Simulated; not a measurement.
# AuCd2P2O8, a composed functional: a self-consistent calculation at fixed positions

Program: an electronic-structure code (development build), plane waves with its own PAW datasets. The cell is a known structure type with other elements put in, at an estimated volume. It was generated, and needn't be a real material.

## Input

Lengths are in Å, energies in eV and positions fractional. Keys for the starting density, mixing and convergence are left out.

```yaml
crystal:
  lattice:
    - [4.881699, 0.0, 0.0]
    - [1.948793, 5.332246, 0.0]
    - [0.437737, 1.814445, 6.579031]
  atoms:
    - { symbol: Au, position: [0.0, 0.0, 0.0] }
    - { symbol: Cd, position: [0.2932, 0.28014, 0.31066] }
    - { symbol: Cd, position: [0.7068, 0.71986, 0.68934] }
    - { symbol: P, position: [0.37203, 0.3199, 0.78682] }
    - { symbol: P, position: [0.62797, 0.6801, 0.21318] }
    - { symbol: O, position: [0.798, 0.3928, 0.3243] }
    - { symbol: O, position: [0.202, 0.6072, 0.6757] }
    - { symbol: O, position: [0.311, 0.6921, 0.1636] }
    - { symbol: O, position: [0.689, 0.3079, 0.8364] }
    - { symbol: O, position: [0.2297, 0.2256, 0.9932] }
    - { symbol: O, position: [0.7703, 0.7744, 0.0068] }
    - { symbol: O, position: [0.3801, 0.1346, 0.6523] }
    - { symbol: O, position: [0.6199, 0.8654, 0.3477] }
kpoints:
  mp_grid: { grid: [4, 4, 3], shift: [0.5, 0.5, 0.5] }
magnetization:
  spin_polarized: false
scf:
  occupations: { method: fermi_dirac }
  lower_state_search: "off"
hamiltonian:
  pseudopotentials: { kind: paw }
  xc: { exchange: { b88: 0.27, rpw86: 0.73 }, correlation: lda }
basis:
  ecutwfc: 420
```

## Result

- Free energy: -36209.0355 eV per cell, -2785.3104 eV per atom (its zero depends on the PAW datasets)
- Energy extrapolated to zero smearing: -36208.9700 eV per cell
- Valence electrons: 117
- k-points at the start of the run: 24
- Spin: not polarised

Electrons near each atom are the smooth valence density's integral over a sphere (radii in Å: Au 1.40, Cd 1.40, P 1.39, O 0.95). The spheres may overlap, only waves up to 11 Å⁻¹ are summed, and the values aren't ionic charges.

| Atom | Electrons |
|---|---|
| Au 1 | 18.36 |
| Cd 2 | 18.58 |
| Cd 3 | 18.58 |
| P 4 | 9.18 |
| P 5 | 9.18 |
| O 6 | 5.87 |
| O 7 | 5.87 |
| O 8 | 5.94 |
| O 9 | 5.94 |
| O 10 | 5.97 |
| O 11 | 5.97 |
| O 12 | 5.89 |
| O 13 | 5.89 |

Long-wave Fourier components of the smooth valence density, as its integral over the cell times exp(-iG·r), in electrons:

| h k l | d, Å | Re | Im |
|---|---|---|---|
| 0 0 1 | 6.579 | 10.7 | 0.00 |
| 0 1 0 | 5.140 | 3.06 | 0.00 |
| 0 1 1 | 4.702 | 0.91 | 0.00 |
| 1 0 0 | 4.583 | -4.96 | 0.00 |
| 1 1 0 | 4.201 | -22.0 | 0.00 |
| 1 1 1 | 3.888 | 22.6 | 0.00 |
| 1 0 -1 | 3.818 | 35.6 | 0.00 |
| 1 0 1 | 3.705 | 1.00 | 0.00 |
| 0 1 -1 | 3.611 | 29.0 | 0.00 |
| 0 0 2 | 3.289 | -15.2 | 0.00 |
| 1 1 -1 | 3.273 | 21.5 | 0.00 |
| 0 1 2 | 3.181 | 49.2 | 0.00 |
| 1 -1 0 | 2.958 | 36.0 | 0.00 |
| 1 -1 -1 | 2.893 | 3.87 | 0.00 |

This state isn't known to be the ground state.
